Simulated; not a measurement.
# NiSi3P4, PBE: a self-consistent calculation at fixed positions

Program: an electronic-structure code (development build), plane waves with its own PAW datasets. The cell is strained, with displaced atoms. It was generated, and needn't be a real material.

## Input

Lengths are in Å, energies in eV and positions fractional. Keys for the starting density, mixing and convergence are left out.

```yaml
crystal:
  lattice:
    - [-0.100503, 5.179138, -0.064756]
    - [5.166743, -0.100503, 0.153988]
    - [2.378678, 2.604265, -5.299146]
  atoms:
    - { symbol: Ni, position: [0.992081, 0.019066, 0.005721] }
    - { symbol: Si, position: [0.483935, 0.501449, 0.009852] }
    - { symbol: P, position: [0.649677, 0.137155, 0.232473] }
    - { symbol: P, position: [0.875561, 0.887154, 0.76565] }
    - { symbol: P, position: [0.126522, 0.635344, 0.245186] }
    - { symbol: P, position: [0.354566, 0.357015, 0.765861] }
    - { symbol: Si, position: [0.260605, 0.758881, 0.498067] }
    - { symbol: Si, position: [0.764113, 0.253254, 0.496304] }
kpoints:
  mp_grid: { grid: [4, 4, 4], shift: [0.0, 0.0, 0.0] }
magnetization:
  spin_polarized: false
scf:
  occupations: { method: fermi_dirac }
  lower_state_search: "off"
hamiltonian:
  pseudopotentials: { kind: paw }
  xc: pbe
basis:
  ecutwfc: 420
```

## Result

- Free energy: -10771.4322 eV per cell, -1346.4290 eV per atom (its zero depends on the PAW datasets)
- Energy extrapolated to zero smearing: -10771.4197 eV per cell
- Valence electrons: 50
- k-points at the start of the run: 36
- Spin: not polarised

Electrons near each atom are the smooth valence density's integral over a sphere (radii in Å: Ni 1.38, Si 1.40, P 1.39). The spheres may overlap, only waves up to 11 Å⁻¹ are summed, and the values aren't ionic charges.

| Atom | Electrons |
|---|---|
| Ni 1 | 18.35 |
| Si 2 | 3.69 |
| P 3 | 5.06 |
| P 4 | 4.85 |
| P 5 | 4.91 |
| P 6 | 4.92 |
| Si 7 | 3.52 |
| Si 8 | 3.61 |

Long-wave Fourier components of the smooth valence density, as its integral over the cell times exp(-iG·r), in electrons:

| h k l | d, Å | Re | Im |
|---|---|---|---|
| 0 0 1 | 5.336 | 15.0 | -0.84 |
| 0 1 0 | 4.753 | 14.1 | -2.36 |
| 1 0 1 | 4.699 | 14.1 | 0.26 |
| 1 0 0 | 4.615 | 14.3 | 0.59 |
| 0 1 1 | 4.542 | 13.9 | -2.07 |
| 1 -1 0 | 3.724 | 13.1 | 3.13 |
| 1 1 1 | 3.586 | 13.2 | -1.53 |
| 1 -1 1 | 3.141 | 17.4 | 9.83 |
| 0 1 -1 | 3.011 | 12.5 | -1.61 |
| 1 1 0 | 3.010 | 17.0 | 6.02 |
| 1 -1 -1 | 2.974 | 16.5 | -4.08 |
| 1 0 2 | 2.963 | 12.5 | -0.07 |
| 1 1 2 | 2.943 | 15.9 | -8.87 |
| 1 0 -1 | 2.901 | 12.1 | 1.11 |

This state isn't known to be the ground state.
